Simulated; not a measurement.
# C2Nd, r2SCAN: a self-consistent calculation at fixed positions

Program: an electronic-structure code (development build), plane waves with its own PAW datasets. The cell is strained, with displaced atoms. It was generated, and needn't be a real material.

## Input

Lengths are in Å, energies in eV and positions fractional. Keys for the starting density, mixing and convergence are left out.

```yaml
crystal:
  lattice:
    - [-0.009397, 3.877488, -0.018699]
    - [3.878013, -0.009397, -0.006232]
    - [1.93952, 1.949685, -3.245069]
  atoms:
    - { symbol: C, position: [0.395995, 0.408373, 0.196355] }
    - { symbol: C, position: [0.591523, 0.587967, 0.784634] }
    - { symbol: Nd, position: [0.995409, 0.991505, 0.00335] }
kpoints:
  mp_grid: { grid: [5, 5, 6], shift: [0.5, 0.0, 0.0] }
magnetization:
  spin_polarized: true
scf:
  occupations: { method: fermi_dirac, width: 0.1136 }
hamiltonian:
  pseudopotentials: { kind: paw }
  xc: r2scan
basis:
  ecutwfc: 500
```

## Result

- Free energy: -7849.5339 eV per cell, -2616.5113 eV per atom (its zero depends on the PAW datasets)
- Energy extrapolated to zero smearing: -7849.5008 eV per cell
- Valence electrons: 22
- k-points at the start of the run: 76
- Spin: collinear
- Total spin moment of the cell: about 3.3 μB

Electrons near each atom are the smooth valence density's integral over a sphere (radii in Å: C 1.06, Nd 1.40). The spheres may overlap, only waves up to 11 Å⁻¹ are summed, and the values aren't ionic charges. The spin moments are the program's own, from other spheres that don't overlap.

| Atom | Electrons | Spin moment, μB |
|---|---|---|
| C 1 | 4.11 | -0.01 |
| C 2 | 4.12 | -0.01 |
| Nd 3 | 11.48 | 3.08 |

Long-wave Fourier components of the smooth valence density, as its integral over the cell times exp(-iG·r), in electrons:

| h k l | d, Å | Re | Im |
|---|---|---|---|
| 1 0 1 | 3.339 | 3.37 | -0.35 |
| 0 1 1 | 3.330 | 3.53 | -0.04 |
| 0 1 0 | 3.321 | 2.93 | 0.34 |
| 1 0 0 | 3.311 | 3.09 | 0.04 |
| 0 0 1 | 3.232 | 8.29 | -0.08 |
| 1 -1 0 | 2.749 | 10.2 | -0.02 |
| 1 1 1 | 2.735 | 10.1 | 0.83 |
| 1 -1 1 | 2.099 | 4.40 | -0.09 |
| 1 1 2 | 2.098 | 3.97 | 0.21 |
| 1 -1 -1 | 2.089 | 4.11 | -0.03 |
| 1 1 0 | 2.079 | 4.47 | 0.33 |
| 0 2 1 | 1.939 | 5.13 | 0.43 |
| 2 0 1 | 1.939 | 5.15 | 0.42 |
| 1 0 2 | 1.891 | 3.47 | 0.09 |

This state isn't known to be the ground state. An open f shell has many self-consistent states, and a run often ends in a higher one.
